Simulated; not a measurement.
# Mg2Br4, PBE: a self-consistent calculation at fixed positions

Program: an electronic-structure code (development build), plane waves with its own PAW datasets. The cell is disordered. It was generated, and needn't be a real material.

## Input

Lengths are in Å, energies in eV and positions fractional. Keys for the starting density, mixing and convergence are left out.

```yaml
crystal:
  lattice:
    - [5.989134, -1.197687, -0.027214]
    - [-0.179492, 5.047938, 0.746426]
    - [-0.688183, -0.138549, 5.514907]
  atoms:
    - { symbol: Mg, position: [0.361564, 0.163326, 0.447032] }
    - { symbol: Mg, position: [0.343527, 0.639218, 0.854839] }
    - { symbol: Br, position: [0.823067, 0.55148, 0.826739] }
    - { symbol: Br, position: [0.079696, 0.60669, 0.309515] }
    - { symbol: Br, position: [0.780783, 0.001531, 0.083422] }
    - { symbol: Br, position: [0.862838, 0.099583, 0.579344] }
kpoints:
  mp_grid: { grid: [3, 4, 4], shift: [0.5, 0.0, 0.5] }
magnetization:
  spin_polarized: false
scf:
  occupations: { method: fermi_dirac }
  lower_state_search: "off"
hamiltonian:
  pseudopotentials: { kind: paw }
  xc: pbe
basis:
  ecutwfc: 420
```

## Result

- Free energy: -14979.8994 eV per cell, -2496.6499 eV per atom (its zero depends on the PAW datasets)
- Energy extrapolated to zero smearing: -14979.8193 eV per cell
- Valence electrons: 48
- k-points at the start of the run: 24
- Spin: not polarised

Electrons near each atom are the smooth valence density's integral over a sphere (radii in Å: Mg 1.40, Br 1.40). The spheres may overlap, only waves up to 11 Å⁻¹ are summed, and the values aren't ionic charges.

| Atom | Electrons |
|---|---|
| Mg 1 | 8.58 |
| Mg 2 | 8.57 |
| Br 3 | 6.06 |
| Br 4 | 6.02 |
| Br 5 | 6.01 |
| Br 6 | 6.01 |

Long-wave Fourier components of the smooth valence density, as its integral over the cell times exp(-iG·r), in electrons:

| h k l | d, Å | Re | Im |
|---|---|---|---|
| 1 0 0 | 5.918 | 1.68 | -1.80 |
| 0 0 1 | 5.491 | -2.44 | 3.67 |
| 0 1 0 | 4.945 | -0.62 | 1.12 |
| 1 -1 0 | 4.280 | -3.69 | 3.77 |
| 1 0 -1 | 4.232 | 1.56 | 8.06 |
| 0 1 1 | 3.873 | -11.2 | 5.44 |
| 1 0 1 | 3.846 | -1.42 | 2.23 |
| 1 -1 -1 | 3.664 | 2.95 | 9.13 |
| 0 1 -1 | 3.504 | -2.10 | 16.9 |
| 1 1 0 | 3.445 | 0.29 | 6.94 |
| 1 -1 1 | 3.146 | -7.44 | 9.28 |
| 2 0 0 | 2.959 | -7.14 | 16.7 |
| 1 1 1 | 2.937 | 13.2 | 7.26 |
| 1 1 -1 | 2.899 | 3.66 | -8.53 |

This state isn't known to be the ground state.
